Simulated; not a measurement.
# Fe2O4Rb2, r2SCAN: a self-consistent calculation at fixed positions

Program: an electronic-structure code (development build), plane waves with its own PAW datasets. The cell is a known structure type with other elements put in, then strained and with its atoms displaced. It was generated, and needn't be a real material.

## Input

Lengths are in Å, energies in eV and positions fractional. Keys for the starting density, mixing and convergence are left out.

```yaml
crystal:
  lattice:
    - [5.946802, 0.035543, 0.109524]
    - [-2.94262, 5.117623, -0.128563]
    - [0.075626, -3.498402, 5.249896]
  atoms:
    - { symbol: Fe, position: [0.392618, 0.75211, 0.137807] }
    - { symbol: Fe, position: [0.617763, 0.289178, 0.885727] }
    - { symbol: O, position: [0.463933, 0.970729, 0.493606] }
    - { symbol: O, position: [0.479434, 0.973001, 0.001076] }
    - { symbol: O, position: [0.007695, 0.516743, 0.006613] }
    - { symbol: O, position: [0.491959, 0.496724, 0.021994] }
    - { symbol: Rb, position: [0.149501, 0.27863, 0.384885] }
    - { symbol: Rb, position: [0.889516, 0.753014, 0.631107] }
kpoints:
  mp_grid: { grid: [4, 4, 4], shift: [0.0, 0.0, 0.5] }
magnetization:
  spin_polarized: false
scf:
  occupations: { method: fermi_dirac }
  lower_state_search: "off"
hamiltonian:
  pseudopotentials: { kind: paw }
  xc: r2scan
basis:
  ecutwfc: 500
```

## Result

- Free energy: -17799.1945 eV per cell, -2224.8993 eV per atom (its zero depends on the PAW datasets)
- Energy extrapolated to zero smearing: -17799.0662 eV per cell
- Valence electrons: 74
- k-points at the start of the run: 32
- Spin: not polarised

Electrons near each atom are the smooth valence density's integral over a sphere (radii in Å: Fe 1.40, O 0.95, Rb 1.40). The spheres may overlap, only waves up to 11 Å⁻¹ are summed, and the values aren't ionic charges.

| Atom | Electrons |
|---|---|
| Fe 1 | 17.06 |
| Fe 2 | 16.61 |
| O 3 | 5.59 |
| O 4 | 5.60 |
| O 5 | 5.59 |
| O 6 | 5.87 |
| Rb 7 | 7.44 |
| Rb 8 | 7.44 |

Long-wave Fourier components of the smooth valence density, as the integral over the cell of the density times exp(-iG·r), in electrons:

| h k l | d, Å | Re | Im |
|---|---|---|---|
| 0 0 1 | 5.196 | 21.3 | -2.20 |
| 1 0 0 | 4.935 | -23.1 | -2.89 |
| 0 1 -1 | 4.919 | -23.0 | 0.38 |
| 1 -1 0 | 4.795 | -17.9 | -1.90 |
| 1 -1 1 | 4.371 | 5.63 | 0.09 |
| 1 0 -1 | 4.275 | -1.50 | -0.79 |
| 0 1 0 | 4.231 | -4.02 | 2.79 |
| 0 1 -2 | 3.148 | -31.5 | -0.32 |
| 1 0 1 | 3.139 | -31.6 | 4.64 |
| 1 -1 -1 | 3.033 | -30.4 | -3.58 |
| 1 1 -1 | 2.982 | 30.2 | -1.71 |
| 2 -1 0 | 2.972 | 29.5 | 1.42 |
| 1 -2 1 | 2.950 | 29.1 | 5.11 |
| 1 -1 2 | 2.719 | 4.11 | -1.44 |

This state isn't known to be the ground state. Spin polarisation was switched off, and a magnetic state may lie much lower.
